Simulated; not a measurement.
# Pt2Ni2O2P2, r2SCAN +U: a self-consistent calculation at fixed positions

Program: an electronic-structure code (development build), plane waves with its own PAW datasets. The cell is a known structure type with other elements put in, at an estimated volume. It was generated, and needn't be a real material.

## Input

Lengths are in Å, energies in eV and positions fractional. Keys for the starting density, mixing and convergence are left out.

```yaml
crystal:
  lattice:
    - [3.69209651, 0.0, 0.0]
    - [0.0, 3.69209651, 0.0]
    - [0.0, 0.0, 7.3913108]
  atoms:
    - { symbol: Pt, position: [0.25, 0.25, 0.1531] }
    - { symbol: Pt, position: [0.75, 0.75, 0.8469] }
    - { symbol: Ni, position: [0.75, 0.25, 0.5], spin: 2.0 }
    - { symbol: Ni, position: [0.25, 0.75, 0.5], spin: 2.0 }
    - { symbol: O, position: [0.75, 0.25, 0.0] }
    - { symbol: O, position: [0.25, 0.75, 0.0] }
    - { symbol: P, position: [0.25, 0.25, 0.626] }
    - { symbol: P, position: [0.75, 0.75, 0.374] }
kpoints:
  mp_grid: { grid: [5, 5, 3], shift: [0.0, 0.0, 0.0] }
magnetization:
  spin_polarized: true
scf:
  occupations: { method: tetrahedron }
hamiltonian:
  pseudopotentials: { kind: paw }
  xc: r2scan
  hubbard:
    projectors: all-electron-ortho-atomic
    sites: [{ species: Ni, l: d, u_eff: 2.51 }]
total_charge: 1
basis:
  ecutwfc: 500
```

## Result

- Free energy: -39424.0349 eV per cell, -4928.0044 eV per atom (its zero depends on the PAW datasets)
- Valence electrons: 93
- k-points at the start of the run: 12
- Spin: collinear
- Total spin moment of the cell: about 1.2 μB

Electrons near each atom are the smooth valence density's integral over a sphere (radii in Å: Pt 1.40, Ni 1.38, O 0.95, P 1.39). The spheres may overlap, only waves up to 11 Å⁻¹ are summed, and the values aren't ionic charges. The spin moments are the program's own, from other spheres that don't overlap.

| Atom | Electrons | Spin moment, μB |
|---|---|---|
| Pt 1 | 16.67 | 0.27 |
| Pt 2 | 16.67 | 0.27 |
| Ni 3 | 18.80 | 0.02 |
| Ni 4 | 18.80 | 0.02 |
| O 5 | 5.51 | 0.18 |
| O 6 | 5.51 | 0.18 |
| P 7 | 5.42 | 0.03 |
| P 8 | 5.42 | 0.03 |

Long-wave Fourier components of the smooth valence density, as its integral over the cell times exp(-iG·r), in electrons:

| h k l | d, Å | Re | Im |
|---|---|---|---|
| 0 0 1 | 7.391 | -9.89 | 0.00 |
| 0 0 2 | 3.696 | 30.6 | 0.00 |
| 0 1 1 | 3.303 | -16.2 | 0.00 |
| 0 1 -1 | 3.303 | 16.2 | 0.00 |
| 1 0 1 | 3.303 | -16.2 | 0.00 |
| 1 0 -1 | 3.303 | 16.2 | 0.00 |
| 0 1 2 | 2.612 | -19.9 | 0.00 |
| 0 1 -2 | 2.612 | 19.9 | 0.00 |
| 1 0 2 | 2.612 | -19.9 | 0.00 |
| 1 0 -2 | 2.612 | 19.9 | 0.00 |
| 1 1 0 | 2.611 | 12.1 | 0.00 |
| 1 -1 0 | 2.611 | -12.1 | 0.00 |
| 0 0 3 | 2.464 | -32.5 | 0.00 |
| 1 1 1 | 2.462 | -25.6 | 0.00 |

This state isn't known to be the ground state.
